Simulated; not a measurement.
# Ca2BiN3, a composed functional: a self-consistent calculation at fixed positions

Program: an electronic-structure code (development build), plane waves with its own PAW datasets. The cell is a known structure type with other elements put in, then strained and with its atoms displaced. It was generated, and needn't be a real material.

## Input

Lengths are in Å, energies in eV and positions fractional. Keys for the starting density, mixing and convergence are left out.

```yaml
crystal:
  lattice:
    - [0.033283, 0.013973, 3.472319]
    - [-0.012619, -4.068599, -0.016203]
    - [6.531342, 2.047747, -1.665561]
  atoms:
    - { symbol: Ca, position: [0.647418, 0.163399, 0.298701] }
    - { symbol: Ca, position: [0.338918, 0.841168, 0.694775] }
    - { symbol: Bi, position: [0.010796, 0.512512, 0.996302] }
    - { symbol: "N", position: [0.829256, 0.336727, 0.681342] }
    - { symbol: "N", position: [0.147189, 0.660767, 0.311238] }
    - { symbol: "N", position: [0.986854, 0.999142, 0.001707] }
kpoints:
  mp_grid: { grid: [5, 5, 3], shift: [0.0, 0.5, 0.5] }
magnetization:
  spin_polarized: false
scf:
  occupations: { method: gaussian, width: 0.0211 }
  lower_state_search: "off"
hamiltonian:
  pseudopotentials: { kind: paw }
  xc:
    exchange: { pbe: { weight: 1.0, kappa: 1.026, mu: 0.1071 } }
    correlation: pbesol
basis:
  ecutwfc: 420
```

## Result

- Free energy: -16924.4278 eV per cell, -2820.7380 eV per atom (its zero depends on the PAW datasets)
- Energy extrapolated to zero smearing: -16924.4274 eV per cell
- Valence electrons: 50
- k-points at the start of the run: 38
- Spin: not polarised

Electrons near each atom are the smooth valence density's integral over a sphere (radii in Å: Ca 1.40, Bi 1.40, N 1.02). The spheres may overlap, only waves up to 11 Å⁻¹ are summed, and the values aren't ionic charges.

| Atom | Electrons |
|---|---|
| Ca 1 | 8.52 |
| Ca 2 | 8.51 |
| Bi 3 | 13.47 |
| N 4 | 4.71 |
| N 5 | 4.71 |
| N 6 | 4.97 |

Long-wave Fourier components of the smooth valence density, as its integral over the cell times exp(-iG·r), in electrons:

| h k l | d, Å | Re | Im |
|---|---|---|---|
| 0 0 1 | 6.541 | 8.13 | 0.04 |
| 0 1 -1 | 3.892 | -1.70 | 0.84 |
| 0 1 0 | 3.878 | -2.71 | 0.64 |
| 1 0 0 | 3.372 | 9.69 | -0.27 |
| 1 0 -1 | 3.340 | 9.30 | -0.39 |
| 0 0 2 | 3.270 | -2.60 | -0.32 |
| 0 1 -2 | 2.984 | -7.91 | 1.38 |
| 0 1 1 | 2.966 | -8.28 | 0.55 |
| 1 0 1 | 2.742 | 14.0 | -0.06 |
| 1 0 -2 | 2.691 | 13.6 | -0.62 |
| 1 -1 0 | 2.651 | -19.8 | -0.79 |
| 1 1 -1 | 2.631 | -19.5 | 1.02 |
| 1 -1 1 | 2.473 | 1.36 | 0.38 |
| 1 1 0 | 2.450 | 2.80 | 1.44 |

This state isn't known to be the ground state.
